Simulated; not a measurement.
# Fe2V2, PBEsol with spin-orbit coupling: a self-consistent calculation at fixed positions

Program: an electronic-structure code (development build), plane waves with its own PAW datasets. The cell is a known structure type with other elements put in, at an estimated volume. It was generated, and needn't be a real material.

## Input

Lengths are in Å, energies in eV and positions fractional. Keys for the starting density, mixing and convergence are left out.

```yaml
crystal:
  lattice:
    - [2.622205, 0.0, 0.0]
    - [0.0, 2.622205, 0.0]
    - [0.0, 0.0, 7.416296]
  atoms:
    - { symbol: Fe, position: [0.0, 0.0, 0.0], spin: 3.85, spin_axis: [0.0, 0.0, 1.0] }
    - { symbol: V, position: [0.5, 0.5, 0.25] }
    - { symbol: Fe, position: [0.0, 0.0, 0.5], spin: 3.85, spin_axis: [0.87573, 0.0, 0.4828] }
    - { symbol: V, position: [0.5, 0.5, 0.75] }
kpoints:
  mp_grid: { grid: [7, 7, 3], shift: [0.5, 0.5, 0.0] }
magnetization:
  noncollinear: true
  spin_orbit: true
scf:
  occupations: { method: fermi_dirac }
hamiltonian:
  pseudopotentials: { kind: paw_fr }
  xc: pbesol
basis:
  ecutwfc: 420
```

## Result

The moments were held by a constraint that the input above leaves out: spin_locking {"lock_directions": true}.

- Free energy: -14668.6842 eV per cell, -3667.1710 eV per atom (its zero depends on the PAW datasets)
- Energy extrapolated to zero smearing: -14668.5800 eV per cell
- Valence electrons: 58
- k-points at the start of the run: 44
- Spin: spinor wavefunctions
- Total spin moment of the cell: about (0.8, 0.0, 1.4) μB

Electrons near each atom are the smooth valence density's integral over a sphere (radii in Å: Fe 1.40, V 1.40). The spheres may overlap, only waves up to 11 Å⁻¹ are summed, and the values aren't ionic charges. The spin moments are the program's own, under a smooth weight round each atom that overlaps its neighbours', so an atom can show some of a neighbour's spin and they needn't add up to the total.

| Atom | Electrons | Spin moment (x, y, z), μB |
|---|---|---|
| Fe 1 | 15.94 | 0.00, 0.00, 1.33 |
| V 2 | 12.43 | -0.15, 0.00, -0.26 |
| Fe 3 | 15.94 | 1.16, 0.00, 0.64 |
| V 4 | 12.43 | -0.15, 0.00, -0.26 |

Long-wave Fourier components of the smooth valence density, as the integral over the cell of the density times exp(-iG·r), in electrons:

| h k l | d, Å | Re | Im |
|---|---|---|---|
| 0 0 2 | 3.708 | 6.32 | 0.00 |
| 0 1 0 | 2.622 | 6.07 | 0.00 |
| 1 0 0 | 2.622 | 6.07 | 0.00 |
| 0 1 2 | 2.141 | 29.9 | 0.00 |
| 0 1 -2 | 2.141 | 29.9 | 0.00 |
| 1 0 2 | 2.141 | 29.9 | 0.00 |
| 1 0 -2 | 2.141 | 29.9 | 0.00 |
| 1 1 0 | 1.854 | 25.6 | 0.00 |
| 1 -1 0 | 1.854 | 25.6 | 0.00 |
| 0 0 4 | 1.854 | 25.7 | 0.00 |
| 1 1 2 | 1.658 | 4.73 | 0.00 |
| 1 1 -2 | 1.658 | 4.73 | 0.00 |
| 1 -1 2 | 1.658 | 4.73 | 0.00 |
| 1 -1 -2 | 1.658 | 4.73 | 0.00 |
